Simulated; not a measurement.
# ScH2, PBE: a self-consistent calculation at fixed positions

Program: an electronic-structure code (development build), plane waves with its own PAW datasets. The cell is a known structure type with other elements put in, at an estimated volume. It was generated, and needn't be a real material.

## Input

Lengths are in Å, energies in eV and positions fractional. Keys for the starting density, mixing and convergence are left out.

```yaml
crystal:
  lattice:
    - [-1.844134, 1.844134, 2.262437]
    - [1.844134, -1.844134, 2.262437]
    - [1.844134, 1.844134, -2.262437]
  atoms:
    - { symbol: Sc, position: [0.0, 0.0, 0.0] }
    - { symbol: H, position: [0.75, 0.25, 0.5] }
    - { symbol: H, position: [0.25, 0.75, 0.5] }
kpoints:
  mp_grid: { grid: [6, 6, 7], shift: [0.5, 0.5, 0.5] }
magnetization:
  spin_polarized: false
scf:
  occupations: { method: fermi_dirac, width: 0.0711 }
  lower_state_search: "off"
hamiltonian:
  pseudopotentials: { kind: paw }
  xc: pbe
basis:
  ecutwfc: 420
```

## Result

- Free energy: -2169.3555 eV per cell, -723.1185 eV per atom (its zero depends on the PAW datasets)
- Energy extrapolated to zero smearing: -2169.3493 eV per cell
- Valence electrons: 13
- k-points at the start of the run: 75
- Spin: not polarised

Electrons near each atom are the smooth valence density's integral over a sphere (radii in Å: Sc 1.40, H 0.66). The spheres may overlap, only waves up to 11 Å⁻¹ are summed, and the values aren't ionic charges.

| Atom | Electrons |
|---|---|
| Sc 1 | 9.48 |
| H 2 | 0.67 |
| H 3 | 0.67 |

Long-wave Fourier components of the smooth valence density, as the integral over the cell of the density times exp(-iG·r), in electrons:

| h k l | d, Å | Re | Im |
|---|---|---|---|
| 1 0 -1 | 2.859 | 6.00 | 0.00 |
| 0 1 0 | 2.859 | 6.00 | 0.00 |
| 0 1 -1 | 2.859 | 6.00 | 0.00 |
| 1 0 0 | 2.859 | 6.00 | 0.00 |
| 0 0 1 | 2.608 | 4.26 | 0.00 |
| 1 -1 0 | 2.608 | 4.26 | 0.00 |
| 1 1 -1 | 2.262 | 3.69 | 0.00 |
| 1 -1 1 | 1.844 | 4.45 | 0.00 |
| 1 -1 -1 | 1.844 | 4.45 | 0.00 |
| 1 1 -2 | 1.709 | 3.90 | 0.00 |
| 2 0 -1 | 1.709 | 3.90 | 0.00 |
| 0 2 -1 | 1.709 | 3.90 | 0.00 |
| 1 1 0 | 1.709 | 3.90 | 0.00 |
| 0 1 1 | 1.550 | 2.61 | 0.00 |

This state isn't known to be the ground state.
